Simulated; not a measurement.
# Tl3AsS3, PBEsol: a self-consistent calculation at fixed positions

Program: an electronic-structure code (development build), plane waves with its own PAW datasets. The cell is strained, with displaced atoms. It was generated, and needn't be a real material.

## Input

Lengths are in Å, energies in eV and positions fractional. Keys for the starting density, mixing and convergence are left out.

```yaml
crystal:
  lattice:
    - [5.769327, 0.075052, -0.01174]
    - [-1.505462, 5.598598, -0.038534]
    - [-1.615287, -2.174115, 5.161238]
  atoms:
    - { symbol: Tl, position: [0.995106, 0.988226, 0.618095] }
    - { symbol: Tl, position: [0.601893, 0.99912, 0.991312] }
    - { symbol: Tl, position: [0.973548, 0.594551, 0.981479] }
    - { symbol: As, position: [0.471363, 0.445386, 0.469119] }
    - { symbol: S, position: [0.409384, 0.412739, 0.061063] }
    - { symbol: S, position: [0.068736, 0.448483, 0.43372] }
    - { symbol: S, position: [0.431947, 0.091027, 0.433497] }
kpoints:
  mp_grid: { grid: [4, 4, 4], shift: [0.0, 0.0, 0.5] }
magnetization:
  spin_polarized: false
scf:
  occupations: { method: methfessel_paxton, width: 0.0491 }
  lower_state_search: "off"
hamiltonian:
  pseudopotentials: { kind: paw }
  xc: pbesol
basis:
  ecutwfc: 420
```

## Result

- Free energy: -41355.8070 eV per cell, -5907.9724 eV per atom (its zero depends on the PAW datasets)
- Energy extrapolated to zero smearing: -41355.8070 eV per cell
- Valence electrons: 72
- k-points at the start of the run: 32
- Spin: not polarised

Electrons near each atom are the smooth valence density's integral over a sphere (radii in Å: Tl 1.40, As 1.40, S 1.32). The spheres may overlap, only waves up to 11 Å⁻¹ are summed, and the values aren't ionic charges.

| Atom | Electrons |
|---|---|
| Tl 1 | 11.20 |
| Tl 2 | 11.21 |
| Tl 3 | 11.20 |
| As 4 | 14.62 |
| S 5 | 5.32 |
| S 6 | 5.28 |
| S 7 | 5.62 |

Long-wave Fourier components of the smooth valence density, as its integral over the cell times exp(-iG·r), in electrons:

| h k l | d, Å | Re | Im |
|---|---|---|---|
| 0 1 0 | 5.168 | -4.54 | -4.03 |
| 1 0 0 | 5.160 | -4.33 | -0.42 |
| 0 0 1 | 5.142 | -3.86 | 0.78 |
| 0 1 -1 | 4.675 | 7.30 | 0.37 |
| 1 0 -1 | 4.644 | 6.59 | -0.48 |
| 1 -1 0 | 4.567 | 5.96 | -3.78 |
| 1 1 -1 | 3.506 | -22.8 | -0.40 |
| 1 -1 1 | 3.424 | -21.3 | 4.53 |
| 1 -1 -1 | 3.405 | -21.4 | -0.86 |
| 1 1 0 | 3.131 | -0.80 | 16.3 |
| 1 0 1 | 3.095 | 1.19 | 15.8 |
| 0 1 1 | 3.090 | 0.38 | 15.1 |
| 0 2 -1 | 2.789 | -6.37 | -11.7 |
| 0 1 -2 | 2.776 | -9.56 | 7.31 |

This state isn't known to be the ground state.
